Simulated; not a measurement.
# Ba2TeO3Cl2Sb2, r2SCAN: a self-consistent calculation at fixed positions

Program: an electronic-structure code (development build), plane waves with its own PAW datasets. The cell is a crystal's, with a point defect. It was generated, and needn't be a real material.

## Input

Lengths are in Å, energies in eV and positions fractional. Keys for the starting density, mixing and convergence are left out.

```yaml
crystal:
  lattice:
    - [6.247887, -0.038633, 0.010196]
    - [3.166193, -6.734036, 0.074613]
    - [-0.009612, 0.059924, -5.653884]
  atoms:
    - { symbol: Ba, position: [0.859472, 0.270415, 0.764699] }
    - { symbol: Ba, position: [0.137969, 0.747545, 0.235724] }
    - { symbol: Te, position: [0.284748, 0.997488, 0.001214] }
    - { symbol: O, position: [0.695149, 0.019158, 0.511535] }
    - { symbol: O, position: [0.713993, 0.992609, 0.012644] }
    - { symbol: O, position: [0.272528, 0.005582, 0.477097] }
    - { symbol: Cl, position: [0.24342, 0.510753, 0.764781] }
    - { symbol: Cl, position: [0.756769, 0.499366, 0.243416] }
    - { symbol: Sb, position: [0.57118, 0.866654, 0.75026] }
    - { symbol: Sb, position: [0.41461, 0.143488, 0.252245] }
kpoints:
  mp_grid: { grid: [3, 3, 3], shift: [0.0, 0.5, 0.0] }
magnetization:
  spin_polarized: false
scf:
  occupations: { method: fermi_dirac, width: 0.0573 }
  lower_state_search: "off"
hamiltonian:
  pseudopotentials: { kind: paw }
  xc: r2scan
basis:
  ecutwfc: 500
```

## Result

- Free energy: -35795.5239 eV per cell, -3579.5524 eV per atom (its zero depends on the PAW datasets)
- Energy extrapolated to zero smearing: -35795.5239 eV per cell
- Valence electrons: 98
- k-points at the start of the run: 14
- Spin: not polarised

Electrons near each atom are the smooth valence density's integral over a sphere (radii in Å: Ba 1.40, Te 1.40, O 0.95, Cl 1.28, Sb 1.40). The spheres may overlap, only waves up to 11 Å⁻¹ are summed, and the values aren't ionic charges.

| Atom | Electrons |
|---|---|
| Ba 1 | 7.36 |
| Ba 2 | 7.41 |
| Te 3 | 15.39 |
| O 4 | 5.65 |
| O 5 | 5.68 |
| O 6 | 5.69 |
| Cl 7 | 6.22 |
| Cl 8 | 6.22 |
| Sb 9 | 13.57 |
| Sb 10 | 13.66 |

Long-wave Fourier components of the smooth valence density, as its integral over the cell times exp(-iG·r), in electrons:

| h k l | d, Å | Re | Im |
|---|---|---|---|
| 0 1 0 | 6.713 | 34.7 | -0.47 |
| 1 1 0 | 5.691 | -19.6 | -8.59 |
| 0 0 1 | 5.653 | 9.78 | -1.00 |
| 1 0 0 | 5.638 | -19.3 | -8.84 |
| 0 1 -1 | 4.369 | 12.3 | 2.37 |
| 0 1 1 | 4.280 | -0.27 | 0.49 |
| 1 1 -1 | 4.035 | -5.59 | -6.52 |
| 1 0 1 | 4.004 | -9.66 | -6.72 |
| 1 1 1 | 3.987 | 3.81 | -6.04 |
| 1 0 -1 | 3.980 | 8.73 | -5.83 |
| 1 2 0 | 3.660 | -18.4 | -5.21 |
| 1 -1 0 | 3.617 | -18.1 | -7.11 |
| 0 2 0 | 3.357 | 21.3 | -0.09 |
| 2 1 0 | 3.124 | 11.6 | 1.30 |

This state isn't known to be the ground state.
